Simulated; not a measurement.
# Ga3Mg3La2, PBE0: a self-consistent calculation at fixed positions

Program: an electronic-structure code (development build), plane waves with its own PAW datasets. The cell is a crystal's, with a point defect. It was generated, and needn't be a real material.

## Input

Lengths are in Å, energies in eV and positions fractional. Keys for the starting density, mixing and convergence are left out.

```yaml
crystal:
  lattice:
    - [7.604169, -0.09706, -0.013139]
    - [-3.886141, 6.575499, 0.060699]
    - [-0.007943, 0.037788, 4.529968]
  atoms:
    - { symbol: Ga, position: [0.339245, 0.665864, 0.495752] }
    - { symbol: Ga, position: [0.67327, 0.32662, 0.475915] }
    - { symbol: Ga, position: [0.01939, 0.005089, 0.005971] }
    - { symbol: Mg, position: [0.244995, 0.998061, 0.500691] }
    - { symbol: Mg, position: [0.762028, 0.76467, 0.476268] }
    - { symbol: Mg, position: [0.990795, 0.227987, 0.528986] }
    - { symbol: La, position: [0.423661, 0.41995, 0.004625] }
    - { symbol: La, position: [0.019376, 0.592177, 0.976897] }
kpoints:
  mp_grid: { grid: [2, 2, 2], shift: [0, 0, 0] }
magnetization:
  spin_polarized: false
scf:
  occupations: { method: fermi_dirac }
hamiltonian:
  pseudopotentials: { kind: paw }
  xc: pbe0
basis:
  ecutwfc: 420
```

## Result

The hybrid ran on the mesh above. Its free energy and density were then corrected to a 3×3×4 mesh, by adding the change that a PBE run showed between the two meshes.

- Free energy: -29631.3926 eV per cell, -3703.9241 eV per atom (its zero depends on the PAW datasets)
- Valence electrons: 91
- k-points at the start of the run: 8
- Spin: not polarised

Electrons near each atom are the smooth valence density's integral over a sphere (radii in Å: Ga 1.40, Mg 1.40, La 1.40). The spheres may overlap, only waves up to 11 Å⁻¹ are summed, and the values aren't ionic charges.

| Atom | Electrons |
|---|---|
| Ga 1 | 11.91 |
| Ga 2 | 11.85 |
| Ga 3 | 12.00 |
| Mg 4 | 8.88 |
| Mg 5 | 8.89 |
| Mg 6 | 8.87 |
| La 7 | 8.16 |
| La 8 | 8.17 |

Long-wave Fourier components of the smooth valence density, as its integral over the cell times exp(-iG·r), in electrons:

| h k l | d, Å | Re | Im |
|---|---|---|---|
| 1 -1 0 | 6.643 | 10.4 | -4.18 |
| 0 1 0 | 6.525 | -3.06 | 0.07 |
| 1 0 0 | 6.497 | 10.8 | -5.45 |
| 0 0 1 | 4.529 | -22.1 | -1.26 |
| 1 -2 0 | 3.818 | 21.8 | -8.63 |
| 2 -1 0 | 3.801 | 13.0 | 6.57 |
| 1 -1 -1 | 3.762 | 14.8 | -2.75 |
| 0 1 1 | 3.750 | 2.29 | 0.00 |
| 1 1 0 | 3.735 | 23.2 | -7.88 |
| 1 0 1 | 3.725 | 14.3 | -2.18 |
| 1 -1 1 | 3.723 | 10.5 | -5.33 |
| 1 0 -1 | 3.706 | 9.80 | -7.59 |
| 0 1 -1 | 3.692 | 0.57 | -0.15 |
| 2 -2 0 | 3.322 | 0.84 | 3.83 |

This state isn't known to be the ground state.
